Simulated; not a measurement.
# CNH5, PBE: a self-consistent calculation at fixed positions

Program: an electronic-structure code (development build), plane waves with its own PAW datasets. The system is an isolated atom, molecule or cluster in a periodic box.

## Input

Lengths are in Å, energies in eV and positions fractional. Keys for the starting density, mixing and convergence are left out.

```yaml
crystal:
  lattice:
    - [10.587067, 0.0, 0.0]
    - [0.0, 10.692306, 0.0]
    - [0.0, 0.0, 10.458687]
  atoms:
    - { symbol: C, position: [0.468063937, 0.533278117, 0.455885438], spin: 0.5 }
    - { symbol: "N", position: [0.553513094, 0.468107046, 0.550309285], spin: 0.5 }
    - { symbol: H, position: [0.405263976, 0.463509767, 0.413807736] }
    - { symbol: H, position: [0.412707931, 0.604704013, 0.503905217] }
    - { symbol: H, position: [0.528069858, 0.571964506, 0.382387718] }
    - { symbol: H, position: [0.495655879, 0.432215703, 0.617612282] }
    - { symbol: H, position: [0.594736024, 0.395295987, 0.503256713] }
kpoints:
  mp_grid: { grid: [1, 1, 1], shift: [0.0, 0.0, 0.0] }
magnetization:
  spin_polarized: true
scf:
  occupations: { method: fermi_dirac }
hamiltonian:
  pseudopotentials: { kind: paw }
  xc: pbe
basis:
  ecutwfc: 420
total_charge: 1
```

## Result

- Free energy: -707.8211 eV per cell, -101.1173 eV per atom (its zero depends on the PAW datasets)
- Energy extrapolated to zero smearing: -707.8211 eV per cell
- Valence electrons: 13
- k-points at the start of the run: 1
- Spin: collinear
- Total spin moment of the cell: about 1.0 μB

Electrons near each atom are the smooth valence density's integral over a sphere (radii in Å: C 1.06, N 1.02, H 0.66). The spheres may overlap, only waves up to 11 Å⁻¹ are summed, and the values aren't ionic charges. The spin moments are the program's own, from other spheres that don't overlap.

| Atom | Electrons | Spin moment, μB |
|---|---|---|
| C 1 | 4.60 | 0.02 |
| N 2 | 5.19 | 0.21 |
| H 3 | 0.82 | 0.06 |
| H 4 | 0.86 | 0.01 |
| H 5 | 0.87 | 0.01 |
| H 6 | 0.95 | 0.01 |
| H 7 | 0.93 | 0.01 |

Long-wave Fourier components of the smooth valence density, as its integral over the cell times exp(-iG·r), in electrons:

| h k l | d, Å | Re | Im |
|---|---|---|---|
| 0 1 0 | 10.692 | -11.9 | -0.19 |
| 1 0 0 | 10.587 | -11.8 | 0.45 |
| 0 0 1 | 10.459 | -11.7 | -0.03 |
| 1 1 0 | 7.523 | 11.6 | -0.30 |
| 1 -1 0 | 7.523 | 10.1 | -0.56 |
| 0 1 1 | 7.477 | 11.5 | 0.18 |
| 0 1 -1 | 7.477 | 9.83 | 0.15 |
| 1 0 1 | 7.440 | 9.78 | -0.40 |
| 1 0 -1 | 7.440 | 11.4 | -0.43 |
| 1 1 1 | 6.107 | -10.5 | 0.43 |
| 1 1 -1 | 6.107 | -10.4 | 0.14 |
| 1 -1 1 | 6.107 | -7.39 | 0.37 |
| 1 -1 -1 | 6.107 | -10.5 | 0.67 |
| 0 2 0 | 5.346 | 9.10 | 0.43 |

This state isn't known to be the ground state.
